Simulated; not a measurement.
# Sn3Mn3Co6, r2SCAN: a self-consistent calculation at fixed positions

Program: an electronic-structure code (development build), plane waves with its own PAW datasets. The cell is a slab in vacuum. It was generated, and needn't be a real material.

## Input

Lengths are in Å, energies in eV and positions fractional. Keys for the starting density, mixing and convergence are left out.

```yaml
crystal:
  lattice:
    - [4.348036, 0.0, 0.0]
    - [2.209776, -3.74506, 0.0]
    - [0.0, 0.0, 26.60409057]
  atoms:
    - { symbol: Sn, position: [0.756368, 0.818169, 0.41009494] }
    - { symbol: Sn, position: [0.105983, 0.135044, 0.55180873] }
    - { symbol: Sn, position: [0.493263, 0.432366, 0.68050026] }
    - { symbol: Mn, position: [0.157385, 0.054615, 0.35397127] }
    - { symbol: Mn, position: [0.472269, 0.48248, 0.48467703] }
    - { symbol: Mn, position: [0.863555, 0.757485, 0.61130156] }
    - { symbol: Co, position: [0.447491, 0.451102, 0.38768276] }
    - { symbol: Co, position: [0.801702, 0.81574, 0.51690954] }
    - { symbol: Co, position: [0.146789, 0.145304, 0.6525683] }
    - { symbol: Co, position: [0.81322, 0.779102, 0.31949974] }
    - { symbol: Co, position: [0.117159, 0.158472, 0.45335193] }
    - { symbol: Co, position: [0.439198, 0.505986, 0.57977496] }
kpoints:
  mp_grid: { grid: [5, 5, 1], shift: [0.0, 0.0, 0.0] }
magnetization:
  spin_polarized: false
scf:
  occupations: { method: fermi_dirac }
  lower_state_search: "off"
hamiltonian:
  pseudopotentials: { kind: paw }
  xc: r2scan
efield:
  axis: 3
  dipole_correction: true
basis:
  ecutwfc: 500
```

## Result

- Free energy: -60603.3524 eV per cell, -5050.2794 eV per atom (its zero depends on the PAW datasets)
- Energy extrapolated to zero smearing: -60602.7869 eV per cell
- Valence electrons: 189
- k-points at the start of the run: 13
- Spin: not polarised

Electrons near each atom are the smooth valence density's integral over a sphere (radii in Å: Sn 1.40, Mn 1.40, Co 1.39). The spheres may overlap, only waves up to 11 Å⁻¹ are summed, and the values aren't ionic charges.

| Atom | Electrons |
|---|---|
| Sn 1 | 12.52 |
| Sn 2 | 12.53 |
| Sn 3 | 12.27 |
| Mn 4 | 14.33 |
| Mn 5 | 14.44 |
| Mn 6 | 14.41 |
| Co 7 | 16.69 |
| Co 8 | 16.65 |
| Co 9 | 16.58 |
| Co 10 | 16.27 |
| Co 11 | 16.60 |
| Co 12 | 16.83 |

Long-wave Fourier components of the smooth valence density, as its integral over the cell times exp(-iG·r), in electrons:

| h k l | d, Å | Re | Im |
|---|---|---|---|
| 0 0 1 | 26.604 | -144 | -1.51 |
| 0 0 2 | 13.302 | 46.4 | 1.41 |
| 0 0 3 | 8.868 | 26.6 | 0.74 |
| 0 0 4 | 6.651 | -35.0 | -3.50 |
| 0 0 5 | 5.321 | 2.45 | 4.66 |
| 0 0 6 | 4.434 | 21.3 | -3.46 |
| 0 0 7 | 3.801 | -14.8 | 1.10 |
| 1 1 0 | 3.776 | 2.64 | 1.83 |
| 0 1 0 | 3.745 | -1.49 | 3.99 |
| 1 0 0 | 3.745 | 3.34 | -3.91 |
| 1 1 1 | 3.739 | -0.25 | 8.76 |
| 1 1 -1 | 3.739 | -7.56 | -10.8 |
| 0 1 1 | 3.708 | 15.7 | -12.6 |
| 0 1 -1 | 3.708 | -11.0 | 7.86 |

This state isn't known to be the ground state.
